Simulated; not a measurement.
# Ge3Ir4Ce4, PBE: a self-consistent calculation at fixed positions

Program: an electronic-structure code (development build), plane waves with its own PAW datasets. The cell is a crystal's, with a point defect. It was generated, and needn't be a real material.

## Input

Lengths are in Å, energies in eV and positions fractional. Keys for the starting density, mixing and convergence are left out.

```yaml
crystal:
  lattice:
    - [7.241874, -0.002831, -0.009625]
    - [-0.001751, 4.462335, 0.004145]
    - [-0.010307, 0.007177, 7.73776]
  atoms:
    - { symbol: Ge, position: [0.306088, 0.264401, 0.393067] }
    - { symbol: Ge, position: [0.17024, 0.735129, 0.902844] }
    - { symbol: Ge, position: [0.813542, 0.272006, 0.075201] }
    - { symbol: Ir, position: [0.679891, 0.237261, 0.412589] }
    - { symbol: Ir, position: [0.775726, 0.744059, 0.890667] }
    - { symbol: Ir, position: [0.174352, 0.200856, 0.086406] }
    - { symbol: Ir, position: [0.283578, 0.721594, 0.567416] }
    - { symbol: Ce, position: [0.992047, 0.229881, 0.690116] }
    - { symbol: Ce, position: [0.517187, 0.770947, 0.198612] }
    - { symbol: Ce, position: [0.460165, 0.208941, 0.755741] }
    - { symbol: Ce, position: [0.030056, 0.756593, 0.295147] }
kpoints:
  mp_grid: { grid: [3, 4, 3], shift: [0.5, 0.0, 0.5] }
magnetization:
  spin_polarized: false
scf:
  occupations: { method: fermi_dirac }
  lower_state_search: "off"
hamiltonian:
  pseudopotentials: { kind: paw }
  xc: pbe
basis:
  ecutwfc: 420
```

## Result

- Free energy: -86935.5203 eV per cell, -7903.2291 eV per atom (its zero depends on the PAW datasets)
- Energy extrapolated to zero smearing: -86935.1714 eV per cell
- Valence electrons: 158
- k-points at the start of the run: 19
- Spin: not polarised

Electrons near each atom are the smooth valence density's integral over a sphere (radii in Å: Ge 1.40, Ir 1.40, Ce 1.40). The spheres may overlap, only waves up to 11 Å⁻¹ are summed, and the values aren't ionic charges.

| Atom | Electrons |
|---|---|
| Ge 1 | 13.26 |
| Ge 2 | 13.05 |
| Ge 3 | 12.99 |
| Ir 4 | 15.79 |
| Ir 5 | 15.82 |
| Ir 6 | 16.04 |
| Ir 7 | 16.04 |
| Ce 8 | 9.37 |
| Ce 9 | 9.35 |
| Ce 10 | 9.35 |
| Ce 11 | 9.47 |

Long-wave Fourier components of the smooth valence density, as its integral over the cell times exp(-iG·r), in electrons:

| h k l | d, Å | Re | Im |
|---|---|---|---|
| 0 0 1 | 7.738 | 6.99 | -6.28 |
| 1 0 0 | 7.242 | 6.68 | -14.0 |
| 1 0 -1 | 5.294 | 17.0 | 8.92 |
| 1 0 1 | 5.280 | 21.3 | 15.9 |
| 0 1 0 | 4.462 | 2.73 | -10.7 |
| 0 0 2 | 3.869 | 12.5 | 10.6 |
| 0 1 1 | 3.869 | -16.0 | 7.51 |
| 0 1 -1 | 3.862 | 21.1 | 10.7 |
| 1 -1 0 | 3.800 | -9.33 | -4.32 |
| 1 1 0 | 3.798 | 8.46 | 3.03 |
| 2 0 0 | 3.621 | -34.8 | -4.73 |
| 1 0 -2 | 3.416 | 13.3 | 2.05 |
| 1 -1 -1 | 3.415 | 11.0 | 4.83 |
| 1 1 1 | 3.409 | -17.3 | -13.2 |

This state isn't known to be the ground state.
